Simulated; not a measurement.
# Rb2Cu5PdS4, PBE +U: a self-consistent calculation at fixed positions

Program: an electronic-structure code (development build), plane waves with its own PAW datasets. The cell is a crystal's, with a point defect. It was generated, and needn't be a real material.

## Input

Lengths are in Å, energies in eV and positions fractional. Keys for the starting density, mixing and convergence are left out.

```yaml
crystal:
  lattice:
    - [-0.01229, 3.885378, 0.021153]
    - [7.424928, -1.965786, 0.011587]
    - [3.146388, -0.051425, -7.831766]
  atoms:
    - { symbol: Rb, position: [0.135622, 0.257217, 0.965103] }
    - { symbol: Rb, position: [0.87112, 0.727249, 0.058499] }
    - { symbol: Cu, position: [0.600217, 0.187063, 0.367532] }
    - { symbol: Pd, position: [0.382031, 0.799232, 0.643187] }
    - { symbol: Cu, position: [0.680211, 0.374365, 0.567065] }
    - { symbol: Cu, position: [0.312131, 0.617929, 0.438381] }
    - { symbol: Cu, position: [0.039169, 0.112233, 0.605674] }
    - { symbol: Cu, position: [0.929066, 0.879131, 0.4096] }
    - { symbol: S, position: [0.443261, 0.952588, 0.262198] }
    - { symbol: S, position: [0.483683, 0.04779, 0.73453] }
    - { symbol: S, position: [0.19832, 0.383267, 0.325835] }
    - { symbol: S, position: [0.820232, 0.63762, 0.678228] }
kpoints:
  mp_grid: { grid: [5, 3, 3], shift: [0.0, 0.0, 0.5] }
magnetization:
  spin_polarized: false
scf:
  occupations: { method: fermi_dirac }
  lower_state_search: "off"
hamiltonian:
  pseudopotentials: { kind: paw }
  xc: pbe
  hubbard:
    projectors: all-electron-ortho-atomic
    sites: [{ species: Cu, l: d, u_eff: 5.98 }]
total_charge: -1
basis:
  ecutwfc: 420
```

## Result

- Free energy: -50233.0679 eV per cell, -4186.0890 eV per atom (its zero depends on the PAW datasets)
- Energy extrapolated to zero smearing: -50233.0445 eV per cell
- Valence electrons: 156
- k-points at the start of the run: 23
- Spin: not polarised

Electrons near each atom are the smooth valence density's integral over a sphere (radii in Å: Rb 1.40, Cu 1.40, Pd 1.40, S 1.32). The spheres may overlap, only waves up to 11 Å⁻¹ are summed, and the values aren't ionic charges.

| Atom | Electrons |
|---|---|
| Rb 1 | 7.52 |
| Rb 2 | 7.51 |
| Cu 3 | 18.81 |
| Pd 4 | 17.87 |
| Cu 5 | 18.68 |
| Cu 6 | 18.75 |
| Cu 7 | 19.00 |
| Cu 8 | 18.96 |
| S 9 | 5.58 |
| S 10 | 5.74 |
| S 11 | 5.44 |
| S 12 | 5.68 |

Eigenvalues of the Hubbard occupation matrices (for one spin):

- Cu 3 3d: 0.98 0.98 0.99 0.99 0.99
- Cu 5 3d: 0.98 0.99 0.99 0.99 1.00
- Cu 6 3d: 0.98 0.99 0.99 0.99 0.99
- Cu 7 3d: 0.98 0.98 0.99 0.99 0.99
- Cu 8 3d: 0.98 0.98 0.99 0.99 0.99

Long-wave Fourier components of the smooth valence density, as its integral over the cell times exp(-iG·r), in electrons:

| h k l | d, Å | Re | Im |
|---|---|---|---|
| 0 0 1 | 7.841 | -76.6 | 0.71 |
| 0 1 0 | 6.892 | 14.0 | -0.37 |
| 0 1 1 | 6.506 | -4.77 | 0.80 |
| 0 1 -1 | 4.428 | -4.40 | 0.14 |
| 0 1 2 | 4.126 | -13.3 | 0.24 |
| 0 0 2 | 3.920 | 25.0 | -0.57 |
| 1 -1 0 | 3.741 | -3.86 | -1.50 |
| 1 0 0 | 3.738 | -3.07 | 0.95 |
| 0 2 1 | 3.699 | 1.17 | 0.89 |
| 1 -1 -1 | 3.532 | 10.0 | -1.84 |
| 1 0 1 | 3.498 | 12.2 | -0.28 |
| 0 2 0 | 3.446 | -21.0 | -4.23 |
| 1 0 -1 | 3.262 | 3.16 | -5.76 |
| 0 2 2 | 3.253 | -2.04 | 1.11 |

This state isn't known to be the ground state.
